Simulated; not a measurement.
# SnC3SF6, a composed functional: a self-consistent calculation at fixed positions

Program: an electronic-structure code (development build), plane waves with its own PAW datasets. The system is an isolated atom, molecule or cluster in a periodic box.

## Input

Lengths are in Å, energies in eV and positions fractional. Keys for the starting density, mixing and convergence are left out.

```yaml
crystal:
  lattice:
    - [11.807386, 0.0, 0.0]
    - [0.0, 13.048728, 0.0]
    - [0.0, 0.0, 10.633696]
  atoms:
    - { symbol: Sn, position: [0.446156536, 0.615258181, 0.454783161] }
    - { symbol: C, position: [0.59247928, 0.502822839, 0.427707613] }
    - { symbol: S, position: [0.701122287, 0.547328658, 0.390338493] }
    - { symbol: C, position: [0.564747486, 0.397984781, 0.459630686] }
    - { symbol: C, position: [0.559752302, 0.366928363, 0.565797589] }
    - { symbol: F, position: [0.433194193, 0.671960565, 0.636492344] }
    - { symbol: F, position: [0.458774359, 0.72955489, 0.331866214] }
    - { symbol: F, position: [0.298877713, 0.540246898, 0.406353646] }
    - { symbol: F, position: [0.552108103, 0.325463679, 0.365594862] }
    - { symbol: F, position: [0.546144296, 0.27044511, 0.595787033] }
    - { symbol: F, position: [0.560176712, 0.421842071, 0.668133786] }
kpoints:
  mp_grid: { grid: [1, 1, 1], shift: [0, 0, 0] }
magnetization:
  spin_polarized: false
scf:
  occupations: { method: fermi_dirac }
hamiltonian:
  pseudopotentials: { kind: paw }
  xc:
    exchange: pbe
    correlation: pbe
    exx: { coeff: 0.258, omega: 0.13 }
basis:
  ecutwfc: 420
```

## Result

- Free energy: -12525.3985 eV per cell, -1138.6726 eV per atom (its zero depends on the PAW datasets)
- Valence electrons: 74
- k-points at the start of the run: 1
- Spin: not polarised

Electrons near each atom are the smooth valence density's integral over a sphere (radii in Å: Sn 1.40, C 1.06, S 1.32, F 0.96). The spheres may overlap, only waves up to 11 Å⁻¹ are summed, and the values aren't ionic charges.

| Atom | Electrons |
|---|---|
| Sn 1 | 12.23 |
| C 2 | 4.52 |
| S 3 | 5.90 |
| C 4 | 5.29 |
| C 5 | 5.93 |
| F 6 | 6.66 |
| F 7 | 6.69 |
| F 8 | 6.67 |
| F 9 | 6.81 |
| F 10 | 6.90 |
| F 11 | 6.91 |

Long-wave Fourier components of the smooth valence density, as its integral over the cell times exp(-iG·r), in electrons:

| h k l | d, Å | Re | Im |
|---|---|---|---|
| 0 1 0 | 13.049 | -45.9 | 4.03 |
| 1 0 0 | 11.807 | -59.1 | 1.25 |
| 0 0 1 | 10.634 | -54.5 | -8.24 |
| 1 1 0 | 8.755 | 47.7 | -2.74 |
| 1 -1 0 | 8.755 | 19.5 | 0.25 |
| 0 1 1 | 8.243 | 43.1 | 3.61 |
| 0 1 -1 | 8.243 | 26.8 | -8.08 |
| 1 0 1 | 7.902 | 41.1 | 2.60 |
| 1 0 -1 | 7.902 | 45.1 | -3.33 |
| 1 1 1 | 6.759 | -41.1 | -0.17 |
| 1 1 -1 | 6.759 | -30.3 | 0.77 |
| 1 -1 1 | 6.759 | -7.56 | -1.70 |
| 1 -1 -1 | 6.759 | -23.0 | 0.96 |
| 0 2 0 | 6.524 | -1.33 | -5.90 |

This state isn't known to be the ground state.
